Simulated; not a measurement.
# Se2TlIr2, PBE: a self-consistent calculation at fixed positions

Program: an electronic-structure code (development build), plane waves with its own PAW datasets. The cell is disordered. It was generated, and needn't be a real material.

## Input

Lengths are in Å, energies in eV and positions fractional. Keys for the starting density, mixing and convergence are left out.

```yaml
crystal:
  lattice:
    - [5.709591, 0.081748, -0.585235]
    - [-0.258347, 4.843804, -1.338402]
    - [-0.190842, 0.345085, 4.366563]
  atoms:
    - { symbol: Se, position: [0.916363, 0.463645, 0.873277] }
    - { symbol: Se, position: [0.266094, 0.840449, 0.088565] }
    - { symbol: Tl, position: [0.496237, 0.097473, 0.702072] }
    - { symbol: Ir, position: [0.595679, 0.495798, 0.317393] }
    - { symbol: Ir, position: [0.970739, 0.929699, 0.544423] }
kpoints:
  mp_grid: { grid: [3, 4, 4], shift: [0.5, 0.0, 0.0] }
magnetization:
  spin_polarized: false
scf:
  occupations: { method: fermi_dirac }
  lower_state_search: "off"
hamiltonian:
  pseudopotentials: { kind: paw }
  xc: pbe
basis:
  ecutwfc: 420
```

## Result

- Free energy: -46248.2768 eV per cell, -9249.6554 eV per atom (its zero depends on the PAW datasets)
- Energy extrapolated to zero smearing: -46248.1848 eV per cell
- Valence electrons: 79
- k-points at the start of the run: 26
- Spin: not polarised

Electrons near each atom are the smooth valence density's integral over a sphere (radii in Å: Se 1.40, Tl 1.40, Ir 1.40). The spheres may overlap, only waves up to 11 Å⁻¹ are summed, and the values aren't ionic charges.

| Atom | Electrons |
|---|---|
| Se 1 | 14.74 |
| Se 2 | 14.87 |
| Tl 3 | 11.27 |
| Ir 4 | 15.54 |
| Ir 5 | 15.53 |

Long-wave Fourier components of the smooth valence density, as its integral over the cell times exp(-iG·r), in electrons:

| h k l | d, Å | Re | Im |
|---|---|---|---|
| 1 0 0 | 5.676 | 2.45 | 3.66 |
| 0 1 0 | 4.940 | 0.95 | 8.12 |
| 0 0 1 | 4.260 | -0.43 | 2.98 |
| 1 -1 0 | 3.799 | -8.16 | -24.3 |
| 1 0 -1 | 3.679 | 6.61 | -22.9 |
| 1 1 0 | 3.658 | 13.1 | -10.7 |
| 0 1 -1 | 3.580 | -20.0 | -4.62 |
| 1 0 1 | 3.188 | -3.23 | 1.52 |
| 1 1 -1 | 3.170 | 0.77 | 5.86 |
| 0 1 1 | 2.959 | 0.31 | 9.39 |
| 1 -1 1 | 2.904 | -26.6 | -12.2 |
| 2 0 0 | 2.838 | 13.5 | 5.96 |
| 1 -1 -1 | 2.771 | -23.6 | 10.8 |
| 2 0 -1 | 2.542 | -1.88 | -5.45 |

This state isn't known to be the ground state.
